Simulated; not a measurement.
# Cl12Mo4, a composed functional: a self-consistent calculation at fixed positions

Program: an electronic-structure code (development build), plane waves with its own PAW datasets. The cell is strained, with displaced atoms. It was generated, and needn't be a real material.

## Input

Lengths are in Å, energies in eV and positions fractional. Keys for the starting density, mixing and convergence are left out.

```yaml
crystal:
  lattice:
    - [3.041665, 4.882486, -0.000173]
    - [3.04214, -4.882782, -0.000397]
    - [0.20784, -0.000281, -11.846108]
  atoms:
    - { symbol: Cl, position: [0.984269, 0.639053, 0.60366] }
    - { symbol: Cl, position: [0.339849, 0.023323, 0.891377] }
    - { symbol: Cl, position: [0.008185, 0.386245, 0.375289] }
    - { symbol: Cl, position: [0.664823, 0.99663, 0.111013] }
    - { symbol: Mo, position: [0.039319, 0.976828, 0.750931] }
    - { symbol: Mo, position: [0.984888, 0.008263, 0.257467] }
    - { symbol: Cl, position: [0.693824, 0.007143, 0.651608] }
    - { symbol: Cl, position: [0.942771, 0.29546, 0.86963] }
    - { symbol: Cl, position: [0.309587, 0.991273, 0.36293] }
    - { symbol: Cl, position: [0.031332, 0.719068, 0.139911] }
    - { symbol: Mo, position: [0.317474, 0.692472, 0.752871] }
    - { symbol: Mo, position: [0.679084, 0.284537, 0.258888] }
    - { symbol: Cl, position: [0.333394, 0.324707, 0.629209] }
    - { symbol: Cl, position: [0.658082, 0.669886, 0.877495] }
    - { symbol: Cl, position: [0.646856, 0.651852, 0.365848] }
    - { symbol: Cl, position: [0.354396, 0.347251, 0.134487] }
kpoints:
  mp_grid: { grid: [4, 4, 2], shift: [0.5, 0.5, 0.0] }
magnetization:
  spin_polarized: false
scf:
  occupations: { method: fermi_dirac }
  lower_state_search: "off"
hamiltonian:
  pseudopotentials: { kind: paw }
  xc: { exchange: { b88: 0.51, rpw86: 0.49 }, correlation: pbesol }
basis:
  ecutwfc: 420
```

## Result

- Free energy: -33081.6435 eV per cell, -2067.6027 eV per atom (its zero depends on the PAW datasets)
- Energy extrapolated to zero smearing: -33081.4572 eV per cell
- Valence electrons: 140
- k-points at the start of the run: 16
- Spin: not polarised

Electrons near each atom are the smooth valence density's integral over a sphere (radii in Å: Cl 1.28, Mo 1.40). The spheres may overlap, only waves up to 11 Å⁻¹ are summed, and the values aren't ionic charges.

| Atom | Electrons |
|---|---|
| Cl 1 | 6.19 |
| Cl 2 | 6.26 |
| Cl 3 | 6.35 |
| Cl 4 | 6.24 |
| Mo 5 | 12.56 |
| Mo 6 | 12.66 |
| Cl 7 | 6.31 |
| Cl 8 | 6.19 |
| Cl 9 | 6.36 |
| Cl 10 | 6.29 |
| Mo 11 | 12.40 |
| Mo 12 | 12.65 |
| Cl 13 | 6.23 |
| Cl 14 | 6.22 |
| Cl 15 | 6.25 |
| Cl 16 | 6.22 |

Long-wave Fourier components of the smooth valence density, as the integral over the cell of the density times exp(-iG·r), in electrons:

| h k l | d, Å | Re | Im |
|---|---|---|---|
| 0 0 1 | 11.846 | 0.04 | -1.07 |
| 0 0 2 | 5.923 | -48.4 | 3.40 |
| 0 1 0 | 5.163 | 15.8 | 0.58 |
| 1 0 0 | 5.163 | 11.8 | -0.58 |
| 1 -1 0 | 4.883 | 4.62 | -3.05 |
| 0 1 1 | 4.760 | -13.6 | 0.22 |
| 1 0 1 | 4.759 | 14.8 | 0.53 |
| 0 1 -1 | 4.707 | 23.2 | 0.00 |
| 1 0 -1 | 4.707 | -22.0 | 0.84 |
| 1 -1 -1 | 4.514 | 11.8 | 1.24 |
| 1 -1 1 | 4.514 | -10.6 | 1.46 |
| 0 0 3 | 3.949 | 3.88 | 1.62 |
| 0 1 2 | 3.921 | -13.1 | -0.38 |
| 1 0 2 | 3.921 | -11.7 | 1.20 |

This state isn't known to be the ground state.
